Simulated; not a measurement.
# SrFeO2, r2SCAN0: a self-consistent calculation at fixed positions

Program: an electronic-structure code (development build), plane waves with its own PAW datasets. The cell is strained, with displaced atoms. It was generated, and needn't be a real material.

## Input

Lengths are in Å, energies in eV and positions fractional. Keys for the starting density, mixing and convergence are left out.

```yaml
crystal:
  lattice:
    - [4.124416, 0.010658, 0.028158]
    - [0.010658, 3.995837, 0.044137]
    - [0.024515, 0.038428, 3.483825]
  atoms:
    - { symbol: Sr, position: [0.504801, 0.500862, 0.503445] }
    - { symbol: Fe, position: [0.013767, 0.994436, 0.029733], spin: 4.0 }
    - { symbol: O, position: [0.482827, 0.012473, 0.998024] }
    - { symbol: O, position: [0.996894, 0.5051, 0.003813] }
kpoints:
  mp_grid: { grid: [5, 5, 5], shift: [0, 0, 0] }
magnetization:
  spin_polarized: true
scf:
  occupations: { method: fermi_dirac }
hamiltonian:
  pseudopotentials: { kind: paw }
  xc: r2scan0
basis:
  ecutwfc: 500
```

## Result

- Free energy: -9179.1941 eV per cell, -2294.7985 eV per atom (its zero depends on the PAW datasets)
- Energy extrapolated to zero smearing: -9179.1941 eV per cell
- Valence electrons: 38
- k-points at the start of the run: 63
- Spin: collinear
- Total spin moment of the cell: about 4.0 μB

Electrons near each atom are the smooth valence density's integral over a sphere (radii in Å: Sr 1.40, Fe 1.40, O 0.95). The spheres may overlap, only waves up to 11 Å⁻¹ are summed, and the values aren't ionic charges. The spin moments are the program's own, from other spheres that don't overlap.

| Atom | Electrons | Spin moment, μB |
|---|---|---|
| Sr 1 | 8.06 | -0.01 |
| Fe 2 | 15.57 | 3.46 |
| O 3 | 5.74 | 0.14 |
| O 4 | 5.74 | 0.14 |

Long-wave Fourier components of the smooth valence density, as the integral over the cell of the density times exp(-iG·r), in electrons:

| h k l | d, Å | Re | Im |
|---|---|---|---|
| 1 0 0 | 4.124 | 6.60 | -1.42 |
| 0 1 0 | 3.995 | 6.62 | 0.25 |
| 0 0 1 | 3.483 | 16.4 | -2.18 |
| 1 1 0 | 2.877 | 6.51 | -0.82 |
| 1 -1 0 | 2.862 | 6.51 | -2.54 |
| 1 0 1 | 2.679 | 14.1 | -3.57 |
| 0 1 1 | 2.654 | 14.3 | -1.73 |
| 1 0 -1 | 2.643 | 14.3 | 0.80 |
| 0 1 -1 | 2.597 | 13.9 | 1.99 |
| 1 1 1 | 2.246 | -1.02 | -2.05 |
| 1 -1 -1 | 2.218 | -0.62 | -0.25 |
| 1 -1 1 | 2.205 | -1.00 | -3.43 |
| 1 1 -1 | 2.191 | -0.67 | 1.18 |
| 2 0 0 | 2.062 | 17.4 | -0.85 |

This state isn't known to be the ground state. A hybrid can settle in a wrong state on a partly filled d or f shell, so these values are doubtful.
